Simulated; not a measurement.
# Ag2Cd2ZrRh3, r2SCAN +U: a self-consistent calculation at fixed positions

Program: an electronic-structure code (development build), plane waves with its own PAW datasets. The cell is a stack of two films. It was generated, and needn't be a real material.

## Input

Lengths are in Å, energies in eV and positions fractional. Keys for the starting density, mixing and convergence are left out.

```yaml
crystal:
  lattice:
    - [3.554227, -0.059607, 0.098839]
    - [-0.070936, 4.279148, 0.106468]
    - [0.248861, 0.225256, 9.415533]
  atoms:
    - { symbol: Ag, position: [0.307085, 0.682138, 0.104738], spin: 0.0 }
    - { symbol: Ag, position: [0.287116, 0.178255, 0.3781], spin: 0.0 }
    - { symbol: Cd, position: [0.822442, 0.159331, 0.133198], spin: 0.0 }
    - { symbol: Cd, position: [0.796592, 0.715687, 0.385084], spin: 0.0 }
    - { symbol: Zr, position: [0.44332, 0.808456, 0.629456], spin: 0.0 }
    - { symbol: Rh, position: [0.060689, 0.279735, 0.661987], spin: 1.0 }
    - { symbol: Rh, position: [0.474912, 0.301816, 0.849337], spin: -1.0 }
    - { symbol: Rh, position: [0.895188, 0.805509, 0.832076], spin: 1.0 }
kpoints:
  mp_grid: { grid: [5, 4, 2], shift: [0.0, 0.5, 0.0] }
magnetization:
  spin_polarized: true
scf:
  occupations: { method: fermi_dirac }
hamiltonian:
  pseudopotentials: { kind: paw }
  xc: r2scan
  hubbard:
    projectors: all-electron-ortho-atomic
    sites: [{ species: Rh, l: d, u_eff: 1.43 }]
basis:
  ecutwfc: 500
```

## Result

- Free energy: -55181.4308 eV per cell, -6897.6789 eV per atom (its zero depends on the PAW datasets)
- Energy extrapolated to zero smearing: -55181.3465 eV per cell
- Valence electrons: 141
- k-points at the start of the run: 20
- Spin: collinear
- Total spin moment of the cell: about -1.1 μB

Electrons near each atom are the smooth valence density's integral over a sphere (radii in Å: Ag 1.40, Cd 1.40, Zr 1.40, Rh 1.40). The spheres may overlap, only waves up to 11 Å⁻¹ are summed, and the values aren't ionic charges. The spin moments are the program's own, from other spheres that don't overlap.

| Atom | Electrons | Spin moment, μB |
|---|---|---|
| Ag 1 | 18.06 | 0.00 |
| Ag 2 | 18.21 | 0.00 |
| Cd 3 | 18.79 | 0.00 |
| Cd 4 | 18.94 | 0.00 |
| Zr 5 | 10.30 | 0.04 |
| Rh 6 | 16.66 | -0.25 |
| Rh 7 | 16.36 | -0.52 |
| Rh 8 | 16.43 | -0.29 |

Long-wave Fourier components of the smooth valence density, as its integral over the cell times exp(-iG·r), in electrons:

| h k l | d, Å | Re | Im |
|---|---|---|---|
| 0 0 1 | 9.396 | 1.11 | -1.46 |
| 0 0 2 | 4.698 | -13.3 | 4.51 |
| 0 1 0 | 4.273 | 6.36 | -3.33 |
| 0 1 1 | 3.966 | 2.02 | -3.71 |
| 0 1 -1 | 3.818 | -6.40 | 4.93 |
| 1 0 0 | 3.549 | 4.96 | -0.76 |
| 1 0 1 | 3.382 | -1.61 | 5.20 |
| 1 0 -1 | 3.261 | -6.36 | 2.98 |
| 0 1 2 | 3.243 | -7.24 | 8.15 |
| 0 0 3 | 3.132 | -5.83 | -33.4 |
| 0 1 -2 | 3.085 | 2.49 | 7.74 |
| 1 0 2 | 2.910 | -15.7 | -10.7 |
| 1 -1 0 | 2.779 | 16.9 | 5.19 |
| 1 0 -2 | 2.759 | 2.92 | 2.78 |

This state isn't known to be the ground state.
